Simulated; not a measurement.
# Ce2Pd6B2, PBE: a self-consistent calculation at fixed positions

Program: an electronic-structure code (development build), plane waves with its own PAW datasets. The cell matches entry 1511029 of the Crystallography Open Database, at 1.048 times its volume per atom.

## Input

Lengths are in Å, energies in eV and positions fractional. Keys for the starting density, mixing and convergence are left out.

```yaml
crystal:
  lattice:
    - [4.27140733, 0.0, 0.0]
    - [0.0, 4.27140733, 0.0]
    - [0.0, 0.0, 8.54281466]
  atoms:
    - { symbol: Ce, position: [0.0, 0.0, 0.0] }
    - { symbol: Ce, position: [0.0, 0.0, 0.5] }
    - { symbol: Pd, position: [0.0, 0.5, 0.25] }
    - { symbol: Pd, position: [0.0, 0.5, 0.75] }
    - { symbol: Pd, position: [0.5, 0.0, 0.25] }
    - { symbol: Pd, position: [0.5, 0.0, 0.75] }
    - { symbol: Pd, position: [0.5, 0.5, 0.0] }
    - { symbol: Pd, position: [0.5, 0.5, 0.5] }
    - { symbol: B, position: [0.5, 0.5, 0.25] }
    - { symbol: B, position: [0.5, 0.5, 0.75] }
  symmetry: { detect: false, time_reversal: true }
kpoints:
  mp_grid: { grid: [4, 4, 2], shift: [0.0, 0.0, 0.5] }
magnetization:
  spin_polarized: true
scf:
  occupations: { method: fermi_dirac }
  lower_state_search: "off"
hamiltonian:
  pseudopotentials: { kind: paw }
  xc: pbe
basis:
  ecutwfc: 420
```

## Result

- Free energy: -55304.8653 eV per cell, -5530.4865 eV per atom (its zero depends on the PAW datasets)
- Energy extrapolated to zero smearing: -55304.6045 eV per cell
- Valence electrons: 138
- k-points at the start of the run: 16
- Spin: collinear
- Total spin moment of the cell: about 1.4 μB

Electrons near each atom are the smooth valence density's integral over a sphere (radii in Å: Ce 1.40, Pd 1.40, B 1.15). The spheres may overlap, only waves up to 11 Å⁻¹ are summed, and the values aren't ionic charges. The spin moments are the program's own, from other spheres that don't overlap.

| Atom | Electrons | Spin moment, μB |
|---|---|---|
| Ce 1 | 9.41 | 0.70 |
| Ce 2 | 9.41 | 0.70 |
| Pd 3 | 17.56 | -0.01 |
| Pd 4 | 17.56 | -0.01 |
| Pd 5 | 17.56 | -0.01 |
| Pd 6 | 17.56 | -0.01 |
| Pd 7 | 17.56 | -0.01 |
| Pd 8 | 17.56 | -0.01 |
| B 9 | 3.16 | -0.01 |
| B 10 | 3.16 | -0.01 |

Long-wave Fourier components of the smooth valence density, as its integral over the cell times exp(-iG·r), in electrons:

| h k l | d, Å | Re | Im |
|---|---|---|---|
| 0 0 2 | 4.271 | -18.4 | 0.00 |
| 0 1 0 | 4.271 | -18.4 | 0.00 |
| 1 0 0 | 4.271 | -18.4 | 0.00 |
| 0 1 2 | 3.020 | -11.5 | 0.00 |
| 0 1 -2 | 3.020 | -11.5 | 0.00 |
| 1 0 2 | 3.020 | -11.5 | 0.00 |
| 1 0 -2 | 3.020 | -11.5 | 0.00 |
| 1 1 0 | 3.020 | -11.5 | 0.00 |
| 1 -1 0 | 3.020 | -11.5 | 0.00 |
| 1 1 2 | 2.466 | 62.3 | 0.00 |
| 1 1 -2 | 2.466 | 62.3 | 0.00 |
| 1 -1 2 | 2.466 | 62.3 | 0.00 |
| 1 -1 -2 | 2.466 | 62.3 | 0.00 |
| 0 0 4 | 2.136 | 53.7 | 0.00 |

This state isn't known to be the ground state. An open f shell has many self-consistent states, and a run often ends in a higher one.
